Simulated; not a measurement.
# Fe24Ge7, r2SCAN: a self-consistent calculation at fixed positions

Program: an electronic-structure code (development build), plane waves with its own PAW datasets. The cell is a crystal's, with a point defect. It was generated, and needn't be a real material.

## Input

Lengths are in Å, energies in eV and positions fractional. Keys for the starting density, mixing and convergence are left out.

```yaml
crystal:
  lattice:
    - [8.029675, 4.621247, 0.099997]
    - [-2.674761, 4.618134, 0.011918]
    - [5.42416, 0.065573, 8.715371]
  atoms:
    - { symbol: Fe, position: [0.354122, 0.337432, 0.113817] }
    - { symbol: Fe, position: [0.114311, 0.638012, 0.632062] }
    - { symbol: Fe, position: [0.839653, 0.797981, 0.129214] }
    - { symbol: Fe, position: [0.618164, 0.064696, 0.616425] }
    - { symbol: Fe, position: [0.384706, 0.42525, 0.404455] }
    - { symbol: Fe, position: [0.148745, 0.669642, 0.862951] }
    - { symbol: Fe, position: [0.887712, 0.943483, 0.36637] }
    - { symbol: Fe, position: [0.644793, 0.189204, 0.88733] }
    - { symbol: Fe, position: [0.076105, 0.107576, 0.152161] }
    - { symbol: Fe, position: [0.570469, 0.578489, 0.164875] }
    - { symbol: Fe, position: [0.336636, 0.810479, 0.633314] }
    - { symbol: Fe, position: [0.809059, 0.345854, 0.662256] }
    - { symbol: Fe, position: [0.431127, 0.937349, 0.372883] }
    - { symbol: Fe, position: [0.126191, 0.179795, 0.879795] }
    - { symbol: Fe, position: [0.911572, 0.428651, 0.368705] }
    - { symbol: Fe, position: [0.638605, 0.677978, 0.908753] }
    - { symbol: Fe, position: [0.356687, 0.787899, 0.144682] }
    - { symbol: Fe, position: [0.099234, 0.063654, 0.624127] }
    - { symbol: Fe, position: [0.840874, 0.335806, 0.138716] }
    - { symbol: Fe, position: [0.620217, 0.554262, 0.617358] }
    - { symbol: Fe, position: [0.127672, 0.71884, 0.365711] }
    - { symbol: Fe, position: [0.643585, 0.225307, 0.379456] }
    - { symbol: Fe, position: [0.385595, 0.416776, 0.874887] }
    - { symbol: Fe, position: [0.923994, 0.896214, 0.870768] }
    - { symbol: Ge, position: [0.609756, 0.066332, 0.144333] }
    - { symbol: Ge, position: [0.326318, 0.304638, 0.655207] }
    - { symbol: Ge, position: [0.873536, 0.810507, 0.608655] }
    - { symbol: Ge, position: [0.175936, 0.211729, 0.382415] }
    - { symbol: Ge, position: [0.654238, 0.696236, 0.374494] }
    - { symbol: Ge, position: [0.424778, 0.898284, 0.853399] }
    - { symbol: Ge, position: [0.902417, 0.490953, 0.8837] }
kpoints:
  mp_grid: { grid: [3, 4, 2], shift: [0.0, 0.5, 0.5] }
magnetization:
  spin_polarized: false
scf:
  occupations: { method: gaussian, width: 0.1441 }
  lower_state_search: "off"
hamiltonian:
  pseudopotentials: { kind: paw }
  xc: r2scan
basis:
  ecutwfc: 500
```

## Result

- Free energy: -137746.7663 eV per cell, -4443.4441 eV per atom (its zero depends on the PAW datasets)
- Energy extrapolated to zero smearing: -137746.3337 eV per cell
- Valence electrons: 482
- k-points at the start of the run: 12
- Spin: not polarised

Electrons near each atom are the smooth valence density's integral over a sphere (radii in Å: Fe 1.40, Ge 1.40). The spheres may overlap, only waves up to 11 Å⁻¹ are summed, and the values aren't ionic charges.

| Atom | Electrons |
|---|---|
| Fe 1 | 15.56 |
| Fe 2 | 16.04 |
| Fe 3 | 15.79 |
| Fe 4 | 15.72 |
| Fe 5 | 15.86 |
| Fe 6 | 15.88 |
| Fe 7 | 15.70 |
| Fe 8 | 15.54 |
| Fe 9 | 15.48 |
| Fe 10 | 15.92 |
| Fe 11 | 15.83 |
| Fe 12 | 15.68 |
| Fe 13 | 15.90 |
| Fe 14 | 15.69 |
| Fe 15 | 15.72 |
| Fe 16 | 15.72 |
| Fe 17 | 15.69 |
| Fe 18 | 15.78 |
| Fe 19 | 15.71 |
| Fe 20 | 15.74 |
| Fe 21 | 15.67 |
| Fe 22 | 15.82 |
| Fe 23 | 15.59 |
| Fe 24 | 16.00 |
| Ge 25 | 13.18 |
| Ge 26 | 13.22 |
| Ge 27 | 13.14 |
| Ge 28 | 13.06 |
| Ge 29 | 13.30 |
| Ge 30 | 12.99 |
| Ge 31 | 13.33 |

Long-wave Fourier components of the smooth valence density, as its integral over the cell times exp(-iG·r), in electrons:

| h k l | d, Å | Re | Im |
|---|---|---|---|
| 0 0 1 | 8.670 | -13.2 | 4.42 |
| 1 0 1 | 8.245 | 11.5 | 18.9 |
| 1 0 0 | 8.098 | -9.81 | 10.9 |
| 0 1 0 | 5.107 | -2.23 | 6.41 |
| 0 1 -1 | 5.094 | 2.72 | 3.28 |
| 1 0 2 | 4.952 | 1.39 | 15.2 |
| 1 0 -1 | 4.856 | -19.4 | -5.37 |
| 2 0 1 | 4.631 | 29.3 | 5.58 |
| 1 -1 1 | 4.630 | 32.7 | -0.33 |
| 1 1 0 | 4.619 | 15.3 | 0.38 |
| 0 0 2 | 4.335 | -19.9 | 14.5 |
| 2 0 2 | 4.122 | 9.90 | 21.1 |
| 1 1 1 | 4.101 | -17.0 | -5.42 |
| 1 -1 2 | 4.096 | 17.4 | -8.84 |

This state isn't known to be the ground state.
